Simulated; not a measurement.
# NBiCa3, LDA with spin-orbit coupling: a self-consistent calculation at fixed positions

Program: an electronic-structure code (development build), plane waves with its own PAW datasets. The cell is strained, with displaced atoms. It was generated, and needn't be a real material.

## Input

Lengths are in Å, energies in eV and positions fractional. Keys for the starting density, mixing and convergence are left out.

```yaml
crystal:
  lattice:
    - [4.856132, 0.071104, 0.110025]
    - [0.071104, 4.910331, -0.053307]
    - [0.110025, -0.053307, 5.076756]
  atoms:
    - { symbol: "N", position: [0.544133, 0.528054, 0.473002] }
    - { symbol: Bi, position: [0.946843, 0.991265, 0.040565] }
    - { symbol: Ca, position: [0.051372, 0.515155, 0.500376] }
    - { symbol: Ca, position: [0.425605, 0.01826, 0.490768] }
    - { symbol: Ca, position: [0.501308, 0.494326, 0.964103] }
kpoints:
  mp_grid: { grid: [4, 4, 4], shift: [0.0, 0.0, 0.0] }
magnetization:
  noncollinear: true
  spin_orbit: true
scf:
  occupations: { method: fermi_dirac }
hamiltonian:
  pseudopotentials: { kind: paw_fr }
  xc: lda
basis:
  ecutwfc: 420
```

## Result

- Free energy: -17822.1394 eV per cell, -3564.4279 eV per atom (its zero depends on the PAW datasets)
- Energy extrapolated to zero smearing: -17822.1376 eV per cell
- Valence electrons: 50
- k-points at the start of the run: 36
- Spin: spinor wavefunctions, with every site's spin moment under 0.01 μB

Electrons near each atom are the smooth valence density's integral over a sphere (radii in Å: N 1.02, Bi 1.40, Ca 1.40). The spheres may overlap, only waves up to 11 Å⁻¹ are summed, and the values aren't ionic charges.

| Atom | Electrons |
|---|---|
| N 1 | 4.65 |
| Bi 2 | 13.03 |
| Ca 3 | 8.58 |
| Ca 4 | 8.53 |
| Ca 5 | 8.50 |

Long-wave Fourier components of the smooth valence density, as its integral over the cell times exp(-iG·r), in electrons:

| h k l | d, Å | Re | Im |
|---|---|---|---|
| 0 0 1 | 5.072 | -1.07 | -2.48 |
| 0 1 0 | 4.908 | -0.58 | 1.04 |
| 1 0 0 | 4.851 | -0.65 | -0.73 |
| 1 0 1 | 3.587 | 6.72 | 4.20 |
| 0 1 -1 | 3.567 | 6.63 | 3.21 |
| 1 1 0 | 3.503 | 6.84 | 2.31 |
| 0 1 1 | 3.488 | 6.97 | -3.76 |
| 1 0 -1 | 3.430 | 4.90 | 9.22 |
| 1 -1 0 | 3.400 | 7.56 | -0.18 |
| 1 1 1 | 2.905 | 19.6 | 3.29 |
| 1 -1 1 | 2.887 | 19.2 | 2.95 |
| 1 1 -1 | 2.860 | 18.6 | 4.76 |
| 1 -1 -1 | 2.765 | 17.7 | 4.54 |
| 0 0 2 | 2.536 | 22.3 | 0.47 |

This state isn't known to be the ground state.
